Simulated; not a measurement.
# I4Tl2Ag2, r2SCAN: a self-consistent calculation at fixed positions

Program: an electronic-structure code (development build), plane waves with its own PAW datasets. The cell is strained, with displaced atoms. It was generated, and needn't be a real material.

## Input

Lengths are in Å, energies in eV and positions fractional. Keys for the starting density, mixing and convergence are left out.

```yaml
crystal:
  lattice:
    - [-4.248813, 4.083418, 3.779325]
    - [4.314559, -4.043198, 3.807117]
    - [4.188579, 3.982964, -3.735534]
  atoms:
    - { symbol: I, position: [0.683482, 0.175965, 0.867121] }
    - { symbol: I, position: [0.179363, 0.312421, 0.493239] }
    - { symbol: I, position: [0.314558, 0.826254, 0.132228] }
    - { symbol: I, position: [0.824606, 0.681499, 0.496813] }
    - { symbol: Tl, position: [0.24975, 0.251592, 0.986689] }
    - { symbol: Tl, position: [0.745479, 0.753389, 0.989638] }
    - { symbol: Ag, position: [0.248422, 0.75137, 0.497025] }
    - { symbol: Ag, position: [0.747826, 0.239775, 0.485185] }
kpoints:
  mp_grid: { grid: [3, 3, 3], shift: [0.0, 0.5, 0.0] }
magnetization:
  spin_polarized: false
scf:
  occupations: { method: cold, width: 0.2173 }
  lower_state_search: "off"
hamiltonian:
  pseudopotentials: { kind: paw }
  xc: r2scan
basis:
  ecutwfc: 500
```

## Result

- Free energy: -68241.3252 eV per cell, -8530.1657 eV per atom (its zero depends on the PAW datasets)
- Energy extrapolated to zero smearing: -68241.3252 eV per cell
- Valence electrons: 132
- k-points at the start of the run: 14
- Spin: not polarised

Electrons near each atom are the smooth valence density's integral over a sphere (radii in Å: I 1.40, Tl 1.40, Ag 1.40). The spheres may overlap, only waves up to 11 Å⁻¹ are summed, and the values aren't ionic charges.

| Atom | Electrons |
|---|---|
| I 1 | 15.11 |
| I 2 | 15.11 |
| I 3 | 15.12 |
| I 4 | 15.12 |
| Tl 5 | 11.14 |
| Tl 6 | 11.14 |
| Ag 7 | 17.98 |
| Ag 8 | 17.97 |

Long-wave Fourier components of the smooth valence density, as its integral over the cell times exp(-iG·r), in electrons:

| h k l | d, Å | Re | Im |
|---|---|---|---|
| 1 -1 0 | 5.895 | -22.7 | 0.21 |
| 0 0 1 | 5.809 | -21.9 | -1.17 |
| 0 1 0 | 5.709 | 2.93 | -0.28 |
| 1 0 -1 | 5.612 | -2.27 | 0.67 |
| 1 0 0 | 5.556 | 0.81 | -0.23 |
| 0 1 -1 | 5.496 | 1.57 | -0.05 |
| 1 -1 -1 | 4.251 | 15.8 | -2.11 |
| 1 -1 1 | 4.033 | 13.7 | 2.78 |
| 1 1 -1 | 3.793 | 2.18 | 1.08 |
| 1 -2 0 | 3.400 | -34.3 | 0.96 |
| 0 1 1 | 3.380 | 28.4 | 0.17 |
| 2 -1 -1 | 3.372 | -30.4 | 1.33 |
| 1 0 -2 | 3.326 | 31.6 | -0.78 |
| 2 -1 0 | 3.303 | 27.3 | -0.81 |

This state isn't known to be the ground state.
